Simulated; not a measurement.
# Ge4Cr6Li, a composed functional: a self-consistent calculation at fixed positions

Program: an electronic-structure code (development build), plane waves with its own PAW datasets. The cell is a known structure type with other elements put in, then strained and with its atoms displaced. It was generated, and needn't be a real material.

## Input

Lengths are in Å, energies in eV and positions fractional. Keys for the starting density, mixing and convergence are left out.

```yaml
crystal:
  lattice:
    - [0.00603, 5.066177, -0.009969]
    - [4.440174, -2.527866, 0.022341]
    - [2.932475, 0.016426, -6.500456]
  atoms:
    - { symbol: Ge, position: [0.327297, 0.658456, 0.510346] }
    - { symbol: Ge, position: [0.662001, 0.322047, 0.509285] }
    - { symbol: Ge, position: [0.138231, 0.281263, 0.877698] }
    - { symbol: Ge, position: [0.906629, 0.777329, 0.116387] }
    - { symbol: Cr, position: [0.385369, 0.786645, 0.194184] }
    - { symbol: Cr, position: [0.628961, 0.197988, 0.805935] }
    - { symbol: Li, position: [0.996386, 0.966303, 0.493676] }
    - { symbol: Cr, position: [0.59705, 0.713945, 0.813469] }
    - { symbol: Cr, position: [0.901351, 0.292778, 0.18674] }
    - { symbol: Cr, position: [0.413493, 0.328218, 0.183372] }
    - { symbol: Cr, position: [0.090689, 0.707803, 0.810146] }
kpoints:
  mp_grid: { grid: [4, 5, 3], shift: [0.0, 0.0, 0.0] }
magnetization:
  spin_polarized: false
scf:
  occupations: { method: tetrahedron }
  lower_state_search: "off"
hamiltonian:
  pseudopotentials: { kind: paw }
  xc: { exchange: r2scan, correlation: pbe }
basis:
  ecutwfc: 500
```

## Result

- Free energy: -37696.8139 eV per cell, -3426.9831 eV per atom (its zero depends on the PAW datasets)
- Valence electrons: 143
- k-points at the start of the run: 31
- Spin: not polarised

Electrons near each atom are the smooth valence density's integral over a sphere (radii in Å: Ge 1.40, Cr 1.40, Li 1.40). The spheres may overlap, only waves up to 11 Å⁻¹ are summed, and the values aren't ionic charges.

| Atom | Electrons |
|---|---|
| Ge 1 | 13.38 |
| Ge 2 | 13.57 |
| Ge 3 | 14.01 |
| Ge 4 | 13.73 |
| Cr 5 | 13.93 |
| Cr 6 | 14.13 |
| Li 7 | 3.19 |
| Cr 8 | 13.93 |
| Cr 9 | 13.73 |
| Cr 10 | 13.77 |
| Cr 11 | 13.87 |

Long-wave Fourier components of the smooth valence density, as its integral over the cell times exp(-iG·r), in electrons:

| h k l | d, Å | Re | Im |
|---|---|---|---|
| 0 0 1 | 6.512 | 19.1 | 2.01 |
| 0 1 1 | 4.324 | 1.62 | 0.58 |
| 1 0 0 | 4.298 | -8.81 | -0.88 |
| 1 -1 0 | 4.296 | -13.1 | 3.75 |
| 0 1 0 | 4.057 | -16.7 | 1.20 |
| 1 0 1 | 4.015 | 11.0 | -1.22 |
| 1 -1 -1 | 3.998 | 13.8 | 4.43 |
| 1 -1 1 | 3.280 | 13.0 | -1.28 |
| 0 1 2 | 3.273 | 1.79 | -0.60 |
| 1 0 -1 | 3.272 | 17.2 | 0.15 |
| 0 0 2 | 3.256 | -19.5 | -2.80 |
| 0 1 -1 | 2.946 | 7.32 | 0.72 |
| 1 0 2 | 2.922 | 7.71 | -0.69 |
| 1 -1 -2 | 2.909 | 13.1 | -2.08 |

This state isn't known to be the ground state.
